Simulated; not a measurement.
# Sc2Sb2Se, PBE: a self-consistent calculation at fixed positions

Program: an electronic-structure code (development build), plane waves with its own PAW datasets. The cell is a crystal's, with a point defect. It was generated, and needn't be a real material.

## Input

Lengths are in Å, energies in eV and positions fractional. Keys for the starting density, mixing and convergence are left out.

```yaml
crystal:
  lattice:
    - [-3.187421, -0.014602, 3.135648]
    - [3.198054, -0.001036, 3.146281]
    - [0.013566, 6.472696, -0.015638]
  atoms:
    - { symbol: Sc, position: [0.982299, 0.972443, 0.94379] }
    - { symbol: Sc, position: [0.498032, 0.542394, 0.497289] }
    - { symbol: Sb, position: [0.009294, 0.010374, 0.535346] }
    - { symbol: Sb, position: [0.491459, 0.518524, 0.996733] }
    - { symbol: Se, position: [0.995299, 0.505012, 0.72927] }
kpoints:
  mp_grid: { grid: [4, 4, 3], shift: [0.0, 0.0, 0.5] }
magnetization:
  spin_polarized: false
scf:
  occupations: { method: fermi_dirac }
  lower_state_search: "off"
hamiltonian:
  pseudopotentials: { kind: paw }
  xc: pbe
basis:
  ecutwfc: 420
```

## Result

- Free energy: -22710.1401 eV per cell, -4542.0280 eV per atom (its zero depends on the PAW datasets)
- Energy extrapolated to zero smearing: -22710.0827 eV per cell
- Valence electrons: 68
- k-points at the start of the run: 26
- Spin: not polarised

Electrons near each atom are the smooth valence density's integral over a sphere (radii in Å: Sc 1.40, Sb 1.40, Se 1.40). The spheres may overlap, only waves up to 11 Å⁻¹ are summed, and the values aren't ionic charges.

| Atom | Electrons |
|---|---|
| Sc 1 | 9.65 |
| Sc 2 | 9.49 |
| Sb 3 | 13.34 |
| Sb 4 | 13.18 |
| Se 5 | 15.48 |

Long-wave Fourier components of the smooth valence density, as its integral over the cell times exp(-iG·r), in electrons:

| h k l | d, Å | Re | Im |
|---|---|---|---|
| 0 0 1 | 6.473 | -2.08 | 20.7 |
| 0 1 0 | 4.486 | -13.0 | 4.66 |
| 1 0 0 | 4.471 | 13.1 | -0.08 |
| 1 0 -1 | 3.690 | -7.37 | -16.0 |
| 0 1 -1 | 3.688 | -4.27 | 8.40 |
| 0 1 1 | 3.686 | -5.62 | -6.26 |
| 1 0 1 | 3.667 | -8.36 | 17.6 |
| 0 0 2 | 3.236 | 18.6 | -2.07 |
| 1 -1 0 | 3.193 | 20.2 | 2.32 |
| 1 1 0 | 3.141 | 19.7 | -1.47 |
| 1 -1 -1 | 2.868 | 0.53 | 5.68 |
| 1 -1 1 | 2.858 | 2.08 | -6.83 |
| 1 1 -1 | 2.831 | 1.59 | 9.92 |
| 1 1 1 | 2.820 | 0.79 | -2.74 |

This state isn't known to be the ground state.
